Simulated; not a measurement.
# Fe2Al4O8, BLYP: a self-consistent calculation at fixed positions

Program: an electronic-structure code (development build), plane waves with its own PAW datasets. The cell is strained, with displaced atoms. It was generated, and needn't be a real material.

## Input

Lengths are in Å, energies in eV and positions fractional. Keys for the starting density, mixing and convergence are left out.

```yaml
crystal:
  lattice:
    - [-0.003352, 4.01828, 4.011375]
    - [4.012514, -0.001211, 4.009234]
    - [4.012889, 4.016515, -0.001586]
  atoms:
    - { symbol: Fe, position: [0.13471, 0.115139, 0.137579] }
    - { symbol: Fe, position: [0.910419, 0.840852, 0.851499] }
    - { symbol: Al, position: [0.427644, 0.533045, 0.527691] }
    - { symbol: Al, position: [0.016893, 0.502452, 0.471713] }
    - { symbol: Al, position: [0.469807, 0.512753, 0.026551] }
    - { symbol: Al, position: [0.499336, 0.005424, 0.531894] }
    - { symbol: O, position: [0.240098, 0.277517, 0.238666] }
    - { symbol: O, position: [0.268686, 0.75214, 0.755795] }
    - { symbol: O, position: [0.263441, 0.196973, 0.74719] }
    - { symbol: O, position: [0.757215, 0.298858, 0.692891] }
    - { symbol: O, position: [0.723441, 0.308643, 0.215696] }
    - { symbol: O, position: [0.720422, 0.723837, 0.744582] }
    - { symbol: O, position: [0.234545, 0.717777, 0.280523] }
    - { symbol: O, position: [0.731438, 0.738164, 0.299939] }
kpoints:
  mp_grid: { grid: [4, 4, 4], shift: [0.0, 0.0, 0.0] }
magnetization:
  spin_polarized: false
scf:
  occupations: { method: fermi_dirac }
  lower_state_search: "off"
hamiltonian:
  pseudopotentials: { kind: paw }
  xc: blyp
basis:
  ecutwfc: 420
```

## Result

- Free energy: -15700.3110 eV per cell, -1121.4508 eV per atom (its zero depends on the PAW datasets)
- Energy extrapolated to zero smearing: -15700.1142 eV per cell
- Valence electrons: 92
- k-points at the start of the run: 36
- Spin: not polarised

Electrons near each atom are the smooth valence density's integral over a sphere (radii in Å: Fe 1.40, Al 1.40, O 0.95). The spheres may overlap, only waves up to 11 Å⁻¹ are summed, and the values aren't ionic charges.

| Atom | Electrons |
|---|---|
| Fe 1 | 16.99 |
| Fe 2 | 16.47 |
| Al 3 | 3.49 |
| Al 4 | 4.29 |
| Al 5 | 4.16 |
| Al 6 | 4.22 |
| O 7 | 5.95 |
| O 8 | 6.02 |
| O 9 | 5.93 |
| O 10 | 5.76 |
| O 11 | 5.80 |
| O 12 | 5.92 |
| O 13 | 6.03 |
| O 14 | 5.80 |

Long-wave Fourier components of the smooth valence density, as its integral over the cell times exp(-iG·r), in electrons:

| h k l | d, Å | Re | Im |
|---|---|---|---|
| 1 0 0 | 4.638 | 15.4 | -3.72 |
| 0 0 1 | 4.636 | 11.0 | 0.78 |
| 0 1 0 | 4.635 | 9.74 | 3.50 |
| 1 1 1 | 4.633 | -12.6 | -0.47 |
| 1 0 1 | 4.018 | -1.03 | -3.07 |
| 0 1 1 | 4.014 | -5.12 | 0.91 |
| 1 1 0 | 4.011 | -0.03 | -4.92 |
| 1 -1 0 | 2.841 | 21.2 | -8.63 |
| 2 1 1 | 2.839 | -22.9 | 3.23 |
| 1 1 2 | 2.839 | -21.9 | -1.47 |
| 1 0 -1 | 2.839 | 21.1 | -4.18 |
| 0 1 -1 | 2.838 | 22.8 | -2.83 |
| 1 2 1 | 2.836 | -21.5 | -2.32 |
| 2 0 1 | 2.423 | -14.8 | 3.31 |

This state isn't known to be the ground state.
